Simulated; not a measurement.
# Gd10Ir4, PBE: a self-consistent calculation at fixed positions

Program: an electronic-structure code (development build), plane waves with its own PAW datasets. The cell is a known structure type with other elements put in, then strained and with its atoms displaced. It was generated, and needn't be a real material.

## Input

Lengths are in Å, energies in eV and positions fractional. Keys for the starting density, mixing and convergence are left out.

```yaml
crystal:
  lattice:
    - [-0.013124, 6.475031, 0.019201]
    - [8.120197, -3.25385, -0.051153]
    - [0.987519, -0.023892, -7.638005]
  atoms:
    - { symbol: Gd, position: [0.206523, 0.189612, 0.584923] }
    - { symbol: Gd, position: [0.023539, 0.82146, 0.909355] }
    - { symbol: Gd, position: [0.796052, 0.811724, 0.414859] }
    - { symbol: Gd, position: [0.976563, 0.185052, 0.092071] }
    - { symbol: Ir, position: [0.396997, 0.215236, 0.930271] }
    - { symbol: Ir, position: [0.190025, 0.78318, 0.578282] }
    - { symbol: Ir, position: [0.607913, 0.786865, 0.07559] }
    - { symbol: Ir, position: [0.82479, 0.221344, 0.42683] }
    - { symbol: Gd, position: [0.591279, 0.004452, 0.754483] }
    - { symbol: Gd, position: [0.421891, 0.002611, 0.251188] }
    - { symbol: Gd, position: [0.788565, 0.433478, 0.687078] }
    - { symbol: Gd, position: [0.354696, 0.563697, 0.819054] }
    - { symbol: Gd, position: [0.203532, 0.563046, 0.310057] }
    - { symbol: Gd, position: [0.646059, 0.436633, 0.185466] }
kpoints:
  mp_grid: { grid: [3, 3, 3], shift: [0.0, 0.5, 0.0] }
magnetization:
  spin_polarized: false
scf:
  occupations: { method: fermi_dirac }
  lower_state_search: "off"
hamiltonian:
  pseudopotentials: { kind: paw }
  xc: pbe
basis:
  ecutwfc: 420
```

## Result

- Free energy: -141001.5184 eV per cell, -10071.5370 eV per atom (its zero depends on the PAW datasets)
- Energy extrapolated to zero smearing: -140997.3194 eV per cell
- Valence electrons: 248
- k-points at the start of the run: 14
- Spin: not polarised

Electrons near each atom are the smooth valence density's integral over a sphere (radii in Å: Gd 1.40, Ir 1.40). The spheres may overlap, only waves up to 11 Å⁻¹ are summed, and the values aren't ionic charges.

| Atom | Electrons |
|---|---|
| Gd 1 | 15.86 |
| Gd 2 | 15.86 |
| Gd 3 | 15.85 |
| Gd 4 | 15.86 |
| Ir 5 | 15.91 |
| Ir 6 | 15.90 |
| Ir 7 | 15.91 |
| Ir 8 | 15.93 |
| Gd 9 | 15.89 |
| Gd 10 | 15.89 |
| Gd 11 | 15.85 |
| Gd 12 | 15.84 |
| Gd 13 | 15.84 |
| Gd 14 | 15.85 |

Long-wave Fourier components of the smooth valence density, as its integral over the cell times exp(-iG·r), in electrons:

| h k l | d, Å | Re | Im |
|---|---|---|---|
| 0 1 0 | 8.041 | 11.5 | -1.49 |
| 0 0 1 | 7.633 | 0.93 | -0.52 |
| 1 -1 0 | 6.013 | -10.5 | 0.96 |
| 1 0 0 | 6.000 | -9.42 | 1.06 |
| 0 1 1 | 5.946 | 0.38 | 0.94 |
| 0 1 -1 | 5.201 | 1.74 | -0.36 |
| 1 -1 -1 | 4.856 | 6.37 | -0.02 |
| 1 0 1 | 4.822 | -6.96 | -0.16 |
| 1 0 -1 | 4.619 | -38.3 | 0.54 |
| 1 -1 1 | 4.601 | 37.3 | -0.01 |
| 1 -2 0 | 4.136 | 2.93 | -0.53 |
| 1 1 0 | 4.123 | 2.65 | 0.37 |
| 0 2 0 | 4.021 | -20.0 | 1.02 |
| 0 0 2 | 3.816 | -8.33 | -0.04 |

This state isn't known to be the ground state.
